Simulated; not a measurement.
# F6LiGdRb2, PBE +U: a self-consistent calculation at fixed positions

Program: an electronic-structure code (development build), plane waves with its own PAW datasets. The cell is a known structure type with other elements put in, at an estimated volume. It was generated, and needn't be a real material.

## Input

Lengths are in Å, energies in eV and positions fractional. Keys for the starting density, mixing and convergence are left out.

```yaml
crystal:
  lattice:
    - [0.0, 4.44698733, 4.44698733]
    - [4.44698733, 0.0, 4.44698733]
    - [4.44698733, 4.44698733, 0.0]
  atoms:
    - { symbol: F, position: [0.756, 0.244, 0.244] }
    - { symbol: F, position: [0.244, 0.756, 0.244] }
    - { symbol: F, position: [0.244, 0.756, 0.756] }
    - { symbol: F, position: [0.756, 0.244, 0.756] }
    - { symbol: F, position: [0.244, 0.244, 0.756] }
    - { symbol: F, position: [0.756, 0.756, 0.244] }
    - { symbol: Li, position: [0.5, 0.5, 0.5] }
    - { symbol: Gd, position: [0.0, 0.0, 0.0] }
    - { symbol: Rb, position: [0.25, 0.25, 0.25] }
    - { symbol: Rb, position: [0.75, 0.75, 0.75] }
kpoints:
  mp_grid: { grid: [4, 4, 4], shift: [0.0, 0.0, 0.0] }
magnetization:
  spin_polarized: true
scf:
  occupations: { method: fermi_dirac, width: 0.0139 }
hamiltonian:
  pseudopotentials: { kind: paw }
  xc: pbe
  hubbard:
    projectors: all-electron-ortho-atomic
    sites: [{ species: Gd, l: f, u: 4.0, j: 0.67 }]
basis:
  ecutwfc: 420
```

## Result

- Free energy: -20937.6546 eV per cell, -2093.7655 eV per atom (its zero depends on the PAW datasets)
- Energy extrapolated to zero smearing: -20937.6546 eV per cell
- Valence electrons: 81
- k-points at the start of the run: 8
- Spin: collinear
- Total spin moment of the cell: about 7.0 μB

Electrons near each atom are the smooth valence density's integral over a sphere (radii in Å: F 0.96, Li 1.40, Gd 1.40, Rb 1.40). The spheres may overlap, only waves up to 11 Å⁻¹ are summed, and the values aren't ionic charges. The spin moments are the program's own, from other spheres that don't overlap.

| Atom | Electrons | Spin moment, μB |
|---|---|---|
| F 1 | 6.71 | 0.00 |
| F 2 | 6.71 | 0.00 |
| F 3 | 6.71 | 0.00 |
| F 4 | 6.71 | 0.00 |
| F 5 | 6.71 | 0.00 |
| F 6 | 6.71 | 0.00 |
| Li 7 | 2.52 | 0.00 |
| Gd 8 | 16.01 | 6.78 |
| Rb 9 | 7.45 | 0.00 |
| Rb 10 | 7.45 | 0.00 |

Eigenvalues of the Hubbard occupation matrices (spin up; spin down):

- Gd 8 4f: 1.00 1.00 1.00 1.00 1.00 1.00 1.00; 0.00 0.01 0.01 0.01 0.02 0.02 0.02

Long-wave Fourier components of the smooth valence density, as its integral over the cell times exp(-iG·r), in electrons:

| h k l | d, Å | Re | Im |
|---|---|---|---|
| 0 0 1 | 5.135 | 13.4 | 0.00 |
| 0 1 0 | 5.135 | 13.4 | 0.00 |
| 1 0 0 | 5.135 | 13.4 | 0.00 |
| 1 1 1 | 5.135 | 13.4 | 0.00 |
| 0 1 1 | 4.447 | 16.4 | 0.00 |
| 1 0 1 | 4.447 | 16.4 | 0.00 |
| 1 1 0 | 4.447 | 16.4 | 0.00 |
| 0 1 -1 | 3.144 | 10.3 | 0.00 |
| 1 0 -1 | 3.144 | 10.3 | 0.00 |
| 1 1 2 | 3.144 | 10.3 | 0.00 |
| 1 2 1 | 3.144 | 10.3 | 0.00 |
| 1 -1 0 | 3.144 | 10.3 | 0.00 |
| 2 1 1 | 3.144 | 10.3 | 0.00 |
| 0 1 2 | 2.682 | 7.36 | 0.00 |

This state isn't known to be the ground state.
